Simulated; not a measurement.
# Mn6Mo2N8, r2SCAN: a self-consistent calculation at fixed positions

Program: an electronic-structure code (development build), plane waves with its own PAW datasets. The cell is a known structure type with other elements put in, then strained and with its atoms displaced. It was generated, and needn't be a real material.

## Input

Lengths are in Å, energies in eV and positions fractional. Keys for the starting density, mixing and convergence are left out.

```yaml
crystal:
  lattice:
    - [6.428207, 0.012753, 0.106791]
    - [0.011047, 5.566678, -0.046069]
    - [0.086611, -0.043133, 5.452295]
  atoms:
    - { symbol: Mn, position: [0.266509, 0.833313, 0.662663] }
    - { symbol: Mn, position: [0.253093, 0.151077, 0.142745] }
    - { symbol: Mn, position: [0.766354, 0.841993, 0.645247] }
    - { symbol: Mn, position: [0.761147, 0.158211, 0.187243] }
    - { symbol: Mn, position: [0.991172, 0.315164, 0.658289] }
    - { symbol: Mn, position: [0.497234, 0.67415, 0.172258] }
    - { symbol: Mo, position: [0.991175, 0.671648, 0.161192] }
    - { symbol: Mo, position: [0.500895, 0.302716, 0.649776] }
    - { symbol: "N", position: [0.760015, 0.852444, 0.017729] }
    - { symbol: "N", position: [0.747165, 0.157189, 0.534467] }
    - { symbol: "N", position: [0.259596, 0.856783, 0.028171] }
    - { symbol: "N", position: [0.265324, 0.156246, 0.497629] }
    - { symbol: "N", position: [0.998873, 0.296064, 0.106156] }
    - { symbol: "N", position: [0.50002, 0.710515, 0.605063] }
    - { symbol: "N", position: [0.998166, 0.676058, 0.58408] }
    - { symbol: "N", position: [0.498211, 0.333965, 0.092515] }
kpoints:
  mp_grid: { grid: [3, 3, 4], shift: [0.0, 0.0, 0.0] }
magnetization:
  spin_polarized: false
scf:
  occupations: { method: fermi_dirac }
  lower_state_search: "off"
hamiltonian:
  pseudopotentials: { kind: paw }
  xc: r2scan
basis:
  ecutwfc: 500
```

## Result

- Free energy: -36433.0864 eV per cell, -2277.0679 eV per atom (its zero depends on the PAW datasets)
- Energy extrapolated to zero smearing: -36432.7695 eV per cell
- Valence electrons: 158
- k-points at the start of the run: 19
- Spin: not polarised

Electrons near each atom are the smooth valence density's integral over a sphere (radii in Å: Mn 1.40, Mo 1.40, N 1.02). The spheres may overlap, only waves up to 11 Å⁻¹ are summed, and the values aren't ionic charges.

| Atom | Electrons |
|---|---|
| Mn 1 | 15.57 |
| Mn 2 | 15.83 |
| Mn 3 | 15.64 |
| Mn 4 | 15.55 |
| Mn 5 | 14.55 |
| Mn 6 | 14.60 |
| Mo 7 | 12.66 |
| Mo 8 | 12.94 |
| N 9 | 4.93 |
| N 10 | 5.21 |
| N 11 | 5.03 |
| N 12 | 4.97 |
| N 13 | 5.02 |
| N 14 | 5.05 |
| N 15 | 4.94 |
| N 16 | 4.85 |

Long-wave Fourier components of the smooth valence density, as its integral over the cell times exp(-iG·r), in electrons:

| h k l | d, Å | Re | Im |
|---|---|---|---|
| 1 0 0 | 6.426 | 0.13 | 1.29 |
| 0 1 0 | 5.566 | 12.1 | -0.59 |
| 0 0 1 | 5.450 | -3.44 | -2.45 |
| 1 0 1 | 4.224 | -0.29 | -1.21 |
| 1 1 0 | 4.216 | 0.35 | -5.06 |
| 1 -1 0 | 4.198 | -1.41 | 4.13 |
| 1 0 -1 | 4.091 | -2.10 | -7.16 |
| 0 1 -1 | 3.926 | 6.75 | -0.86 |
| 0 1 1 | 3.863 | -7.93 | 1.23 |
| 1 -1 1 | 3.381 | 5.14 | -5.95 |
| 1 1 1 | 3.349 | 0.18 | -5.97 |
| 1 1 -1 | 3.320 | 1.53 | 0.04 |
| 1 -1 -1 | 3.273 | 4.02 | 2.24 |
| 2 0 0 | 3.213 | -4.69 | 10.5 |

This state isn't known to be the ground state.
